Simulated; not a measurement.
# Re2Ga2B2, PBE: a self-consistent calculation at fixed positions

Program: an electronic-structure code (development build), plane waves with its own PAW datasets. The cell is a known structure type with other elements put in, at an estimated volume. It was generated, and needn't be a real material.

## Input

Lengths are in Å, energies in eV and positions fractional. Keys for the starting density, mixing and convergence are left out.

```yaml
crystal:
  lattice:
    - [2.974472, 0.0, 0.0]
    - [0.0, 2.974472, 0.0]
    - [0.0, 0.0, 7.499967]
  atoms:
    - { symbol: Re, position: [0.75, 0.75, 0.73063] }
    - { symbol: Re, position: [0.25, 0.25, 0.26937] }
    - { symbol: Ga, position: [0.25, 0.25, 0.9146] }
    - { symbol: Ga, position: [0.75, 0.75, 0.0854] }
    - { symbol: B, position: [0.75, 0.75, 0.4152] }
    - { symbol: B, position: [0.25, 0.25, 0.5848] }
kpoints:
  mp_grid: { grid: [6, 6, 3], shift: [0.0, 0.0, 0.0] }
magnetization:
  spin_polarized: false
scf:
  occupations: { method: gaussian, width: 0.092 }
  lower_state_search: "off"
hamiltonian:
  pseudopotentials: { kind: paw }
  xc: pbe
basis:
  ecutwfc: 420
```

## Result

- Free energy: -29611.0592 eV per cell, -4935.1765 eV per atom (its zero depends on the PAW datasets)
- Energy extrapolated to zero smearing: -29611.0474 eV per cell
- Valence electrons: 62
- k-points at the start of the run: 20
- Spin: not polarised

Electrons near each atom are the smooth valence density's integral over a sphere (radii in Å: Re 1.40, Ga 1.40, B 1.15). The spheres may overlap, only waves up to 11 Å⁻¹ are summed, and the values aren't ionic charges.

| Atom | Electrons |
|---|---|
| Re 1 | 14.14 |
| Re 2 | 14.14 |
| Ga 3 | 13.14 |
| Ga 4 | 13.14 |
| B 5 | 2.73 |
| B 6 | 2.73 |

Long-wave Fourier components of the smooth valence density, as its integral over the cell times exp(-iG·r), in electrons:

| h k l | d, Å | Re | Im |
|---|---|---|---|
| 0 0 1 | 7.500 | 13.0 | 0.00 |
| 0 0 2 | 3.750 | -8.12 | 0.00 |
| 0 1 1 | 2.765 | -4.86 | 0.00 |
| 0 1 -1 | 2.765 | 4.86 | 0.00 |
| 1 0 1 | 2.765 | -4.86 | 0.00 |
| 1 0 -1 | 2.765 | 4.86 | 0.00 |
| 0 0 3 | 2.500 | 4.06 | 0.00 |
| 0 1 2 | 2.330 | 15.1 | 0.00 |
| 0 1 -2 | 2.330 | -15.1 | 0.00 |
| 1 0 2 | 2.330 | 15.1 | 0.00 |
| 1 0 -2 | 2.330 | -15.1 | 0.00 |
| 1 1 0 | 2.103 | -25.4 | 0.00 |
| 1 -1 0 | 2.103 | 25.4 | 0.00 |
| 1 1 1 | 2.025 | -10.1 | 0.00 |

This state isn't known to be the ground state.
